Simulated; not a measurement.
# SnH6K2O6, PBE: a self-consistent calculation at fixed positions

Program: an electronic-structure code (development build), plane waves with its own PAW datasets. The cell is strained, with displaced atoms. It was generated, and needn't be a real material.

## Input

Lengths are in Å, energies in eV and positions fractional. Keys for the starting density, mixing and convergence are left out.

```yaml
crystal:
  lattice:
    - [3.209849, 1.858989, 4.253603]
    - [-3.130865, 1.841855, 4.200696]
    - [0.024654, -3.677757, 4.216938]
  atoms:
    - { symbol: Sn, position: [0.001879, 0.001896, 0.999508] }
    - { symbol: H, position: [0.238962, 0.359912, 0.793175] }
    - { symbol: H, position: [0.795402, 0.239544, 0.3575] }
    - { symbol: H, position: [0.363248, 0.795125, 0.23711] }
    - { symbol: H, position: [0.764399, 0.638161, 0.203539] }
    - { symbol: H, position: [0.205178, 0.76054, 0.64225] }
    - { symbol: H, position: [0.634728, 0.208982, 0.761694] }
    - { symbol: K, position: [0.288213, 0.288522, 0.281943] }
    - { symbol: K, position: [0.713062, 0.713343, 0.714385] }
    - { symbol: O, position: [0.299636, 0.173129, 0.802461] }
    - { symbol: O, position: [0.796608, 0.301766, 0.177162] }
    - { symbol: O, position: [0.175711, 0.795027, 0.290625] }
    - { symbol: O, position: [0.706297, 0.824059, 0.204673] }
    - { symbol: O, position: [0.201714, 0.702428, 0.822945] }
    - { symbol: O, position: [0.827729, 0.203585, 0.700443] }
kpoints:
  mp_grid: { grid: [4, 4, 4], shift: [0.0, 0.0, 0.0] }
magnetization:
  spin_polarized: false
scf:
  occupations: { method: fermi_dirac }
  lower_state_search: "off"
hamiltonian:
  pseudopotentials: { kind: paw }
  xc: pbe
basis:
  ecutwfc: 420
```

## Result

- Free energy: -12604.1553 eV per cell, -840.2770 eV per atom (its zero depends on the PAW datasets)
- Energy extrapolated to zero smearing: -12604.1553 eV per cell
- Valence electrons: 74
- k-points at the start of the run: 36
- Spin: not polarised

Electrons near each atom are the smooth valence density's integral over a sphere (radii in Å: Sn 1.40, H 0.66, K 1.40, O 0.95). The spheres may overlap, only waves up to 11 Å⁻¹ are summed, and the values aren't ionic charges.

| Atom | Electrons |
|---|---|
| Sn 1 | 13.07 |
| H 2 | 1.09 |
| H 3 | 1.13 |
| H 4 | 1.00 |
| H 5 | 1.07 |
| H 6 | 1.13 |
| H 7 | 0.95 |
| K 8 | 7.88 |
| K 9 | 7.88 |
| O 10 | 5.91 |
| O 11 | 5.92 |
| O 12 | 5.89 |
| O 13 | 5.90 |
| O 14 | 5.93 |
| O 15 | 5.86 |

Long-wave Fourier components of the smooth valence density, as its integral over the cell times exp(-iG·r), in electrons:

| h k l | d, Å | Re | Im |
|---|---|---|---|
| 1 0 0 | 5.085 | 12.4 | -0.09 |
| 0 0 1 | 5.060 | 12.8 | -0.17 |
| 0 1 0 | 5.013 | 12.0 | -0.01 |
| 1 1 1 | 4.223 | 11.1 | -0.15 |
| 1 0 1 | 4.173 | 8.23 | -0.68 |
| 1 1 0 | 4.173 | 8.16 | -0.16 |
| 0 1 1 | 4.126 | 8.23 | 0.13 |
| 1 0 -1 | 3.194 | 8.41 | -0.61 |
| 0 1 -1 | 3.179 | 8.57 | -0.37 |
| 1 -1 0 | 3.170 | 8.43 | -0.27 |
| 2 1 1 | 2.766 | 4.72 | 0.03 |
| 1 1 2 | 2.744 | 4.47 | -0.79 |
| 1 2 1 | 2.728 | 4.85 | 0.28 |
| 1 1 -1 | 2.703 | 5.35 | -0.13 |

This state isn't known to be the ground state.
